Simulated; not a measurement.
# Rh4Te8, r2SCAN: a self-consistent calculation at fixed positions

Program: an electronic-structure code (development build), plane waves with its own PAW datasets. The cell is strained, with displaced atoms. It was generated, and needn't be a real material.

## Input

Lengths are in Å, energies in eV and positions fractional. Keys for the starting density, mixing and convergence are left out.

```yaml
crystal:
  lattice:
    - [6.523245, 0.017329, 0.019562]
    - [0.017329, 6.46474, -0.034569]
    - [0.019562, -0.034569, 6.519632]
  atoms:
    - { symbol: Rh, position: [0.995572, 0.991892, 0.99396] }
    - { symbol: Rh, position: [0.532223, 0.025183, 0.524415] }
    - { symbol: Rh, position: [0.559358, 0.481162, 0.997767] }
    - { symbol: Rh, position: [0.028883, 0.509202, 0.506965] }
    - { symbol: Te, position: [0.363329, 0.350433, 0.393135] }
    - { symbol: Te, position: [0.110892, 0.651186, 0.883993] }
    - { symbol: Te, position: [0.880262, 0.121783, 0.646633] }
    - { symbol: Te, position: [0.61789, 0.82292, 0.115393] }
    - { symbol: Te, position: [0.653146, 0.627985, 0.640968] }
    - { symbol: Te, position: [0.851518, 0.352569, 0.146953] }
    - { symbol: Te, position: [0.118296, 0.857327, 0.383296] }
    - { symbol: Te, position: [0.36216, 0.112531, 0.850211] }
kpoints:
  mp_grid: { grid: [3, 3, 3], shift: [0.5, 0.5, 0.0] }
magnetization:
  spin_polarized: false
scf:
  occupations: { method: fermi_dirac, width: 0.0166 }
  lower_state_search: "off"
hamiltonian:
  pseudopotentials: { kind: paw }
  xc: r2scan
basis:
  ecutwfc: 500
```

## Result

- Free energy: -81621.8106 eV per cell, -6801.8176 eV per atom (its zero depends on the PAW datasets)
- Energy extrapolated to zero smearing: -81621.8063 eV per cell
- Valence electrons: 196
- k-points at the start of the run: 14
- Spin: not polarised

Electrons near each atom are the smooth valence density's integral over a sphere (radii in Å: Rh 1.40, Te 1.40). The spheres may overlap, only waves up to 11 Å⁻¹ are summed, and the values aren't ionic charges.

| Atom | Electrons |
|---|---|
| Rh 1 | 16.52 |
| Rh 2 | 16.49 |
| Rh 3 | 16.66 |
| Rh 4 | 16.49 |
| Te 5 | 14.17 |
| Te 6 | 14.19 |
| Te 7 | 14.22 |
| Te 8 | 14.19 |
| Te 9 | 14.13 |
| Te 10 | 14.28 |
| Te 11 | 14.15 |
| Te 12 | 14.18 |

Long-wave Fourier components of the smooth valence density, as the integral over the cell of the density times exp(-iG·r), in electrons:

| h k l | d, Å | Re | Im |
|---|---|---|---|
| 1 0 0 | 6.523 | 4.11 | 8.33 |
| 0 0 1 | 6.519 | -0.85 | 7.90 |
| 0 1 0 | 6.464 | 1.02 | 1.09 |
| 1 0 1 | 4.625 | -0.72 | 7.50 |
| 0 1 -1 | 4.615 | 0.47 | -1.02 |
| 1 1 0 | 4.604 | 0.88 | 1.49 |
| 1 0 -1 | 4.597 | -0.64 | 8.43 |
| 1 -1 0 | 4.579 | 1.91 | -11.1 |
| 0 1 1 | 4.566 | -0.12 | 12.4 |
| 1 -1 1 | 3.768 | 23.2 | -5.29 |
| 1 1 -1 | 3.767 | 26.9 | -10.3 |
| 1 1 1 | 3.755 | 23.8 | -18.8 |
| 1 -1 -1 | 3.727 | 18.4 | -5.99 |
| 2 0 0 | 3.261 | 35.8 | -15.7 |

This state isn't known to be the ground state.
